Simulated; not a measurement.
# Nb4Pt2, PBE: a self-consistent calculation at fixed positions

Program: an electronic-structure code (development build), plane waves with its own PAW datasets. The cell is a known structure type with other elements put in, then strained and with its atoms displaced. It was generated, and needn't be a real material.

## Input

Lengths are in Å, energies in eV and positions fractional. Keys for the starting density, mixing and convergence are left out.

```yaml
crystal:
  lattice:
    - [0.044973, 0.047696, 4.968363]
    - [3.213966, -3.109697, 2.482445]
    - [3.174133, 3.114836, -2.4251]
  atoms:
    - { symbol: Nb, position: [0.620092, 0.542396, 0.805532] }
    - { symbol: Nb, position: [0.16336, 0.232003, 0.513884] }
    - { symbol: Nb, position: [0.366484, 0.484036, 0.152621] }
    - { symbol: Nb, position: [0.895285, 0.815509, 0.52169] }
    - { symbol: Pt, position: [0.245094, 0.000337, 0.016863] }
    - { symbol: Pt, position: [0.747157, 0.997155, 0.999629] }
kpoints:
  mp_grid: { grid: [5, 4, 4], shift: [0.5, 0.0, 0.5] }
magnetization:
  spin_polarized: false
scf:
  occupations: { method: fermi_dirac, width: 0.0424 }
  lower_state_search: "off"
hamiltonian:
  pseudopotentials: { kind: paw }
  xc: pbe
basis:
  ecutwfc: 420
```

## Result

- Free energy: -43255.9654 eV per cell, -7209.3276 eV per atom (its zero depends on the PAW datasets)
- Energy extrapolated to zero smearing: -43255.9462 eV per cell
- Valence electrons: 88
- k-points at the start of the run: 40
- Spin: not polarised

Electrons near each atom are the smooth valence density's integral over a sphere (radii in Å: Nb 1.40, Pt 1.40). The spheres may overlap, only waves up to 11 Å⁻¹ are summed, and the values aren't ionic charges.

| Atom | Electrons |
|---|---|
| Nb 1 | 11.54 |
| Nb 2 | 11.47 |
| Nb 3 | 11.58 |
| Nb 4 | 11.56 |
| Pt 5 | 17.67 |
| Pt 6 | 17.68 |

Long-wave Fourier components of the smooth valence density, as the integral over the cell of the density times exp(-iG·r), in electrons:

| h k l | d, Å | Re | Im |
|---|---|---|---|
| 0 0 1 | 4.478 | 18.0 | 1.83 |
| 0 1 0 | 4.472 | 14.5 | 1.06 |
| 1 1 0 | 3.956 | 0.58 | 2.76 |
| 1 0 0 | 3.931 | -0.59 | -2.68 |
| 1 0 -1 | 3.887 | -4.27 | 0.46 |
| 1 1 -1 | 3.858 | 2.77 | -0.65 |
| 0 1 1 | 3.194 | 9.84 | -0.39 |
| 0 1 -1 | 3.136 | 15.0 | 2.37 |
| 1 1 1 | 2.497 | 14.7 | -1.47 |
| 2 1 -1 | 2.483 | 2.22 | -7.44 |
| 1 0 1 | 2.477 | -17.8 | 0.42 |
| 1 2 0 | 2.476 | -13.2 | 5.14 |
| 1 -1 -1 | 2.461 | -9.52 | -0.63 |
| 1 -1 0 | 2.458 | 18.1 | 0.75 |

This state isn't known to be the ground state.
